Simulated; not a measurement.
# Br3MgTa2P9, PBE: a self-consistent calculation at fixed positions

Program: an electronic-structure code (development build), plane waves with its own PAW datasets. The cell is a known structure type with other elements put in, at an estimated volume. It was generated, and needn't be a real material.

## Input

Lengths are in Å, energies in eV and positions fractional. Keys for the starting density, mixing and convergence are left out.

```yaml
crystal:
  lattice:
    - [6.298694, 0.0, 0.0]
    - [-3.149342, 5.454828, 0.0]
    - [0.0, 0.0, 7.738584]
  atoms:
    - { symbol: Br, position: [0.33333, 0.66667, 0.665] }
    - { symbol: Br, position: [0.66667, 0.33333, 0.335] }
    - { symbol: Br, position: [0.0, 0.0, 0.0] }
    - { symbol: Mg, position: [0.0, 0.0, 0.5] }
    - { symbol: Ta, position: [0.33333, 0.66667, 0.1776] }
    - { symbol: Ta, position: [0.66667, 0.33333, 0.8224] }
    - { symbol: P, position: [0.5, 0.0, 0.0] }
    - { symbol: P, position: [0.0, 0.5, 0.0] }
    - { symbol: P, position: [0.5, 0.5, 0.0] }
    - { symbol: P, position: [0.17082, 0.34164, 0.32515] }
    - { symbol: P, position: [0.65836, 0.82918, 0.32515] }
    - { symbol: P, position: [0.17082, 0.82918, 0.32515] }
    - { symbol: P, position: [0.34164, 0.17082, 0.67485] }
    - { symbol: P, position: [0.82918, 0.65836, 0.67485] }
    - { symbol: P, position: [0.82918, 0.17082, 0.67485] }
kpoints:
  mp_grid: { grid: [4, 4, 3], shift: [0.0, 0.0, 0.0] }
magnetization:
  spin_polarized: false
scf:
  occupations: { method: fermi_dirac, width: 0.0341 }
  lower_state_search: "off"
hamiltonian:
  pseudopotentials: { kind: paw }
  xc: pbe
basis:
  ecutwfc: 420
```

## Result

- Free energy: -36923.4714 eV per cell, -2461.5648 eV per atom (its zero depends on the PAW datasets)
- Energy extrapolated to zero smearing: -36923.4532 eV per cell
- Valence electrons: 102
- k-points at the start of the run: 9
- Spin: not polarised

Electrons near each atom are the smooth valence density's integral over a sphere (radii in Å: Br 1.40, Mg 1.40, Ta 1.40, P 1.39). The spheres may overlap, only waves up to 11 Å⁻¹ are summed, and the values aren't ionic charges.

| Atom | Electrons |
|---|---|
| Br 1 | 6.00 |
| Br 2 | 6.00 |
| Br 3 | 6.01 |
| Mg 4 | 10.13 |
| Ta 5 | 12.85 |
| Ta 6 | 12.85 |
| P 7 | 4.60 |
| P 8 | 4.60 |
| P 9 | 4.60 |
| P 10 | 4.69 |
| P 11 | 4.69 |
| P 12 | 4.69 |
| P 13 | 4.69 |
| P 14 | 4.69 |
| P 15 | 4.69 |

Long-wave Fourier components of the smooth valence density, as its integral over the cell times exp(-iG·r), in electrons:

| h k l | d, Å | Re | Im |
|---|---|---|---|
| 0 0 1 | 7.739 | 1.88 | 0.00 |
| 0 1 0 | 5.455 | -2.33 | 0.00 |
| 1 0 0 | 5.455 | -2.33 | 0.00 |
| 1 -1 0 | 5.455 | -2.33 | 0.00 |
| 0 1 1 | 4.458 | 3.18 | 0.00 |
| 0 1 -1 | 4.458 | -22.5 | 0.00 |
| 1 0 1 | 4.458 | -22.5 | 0.00 |
| 1 0 -1 | 4.458 | 3.18 | 0.00 |
| 1 -1 1 | 4.458 | 3.18 | 0.00 |
| 1 -1 -1 | 4.458 | -22.5 | 0.00 |
| 0 0 2 | 3.869 | -3.94 | 0.00 |
| 0 1 2 | 3.156 | 25.2 | 0.00 |
| 0 1 -2 | 3.156 | 2.01 | 0.00 |
| 1 0 2 | 3.156 | 2.01 | 0.00 |

This state isn't known to be the ground state.
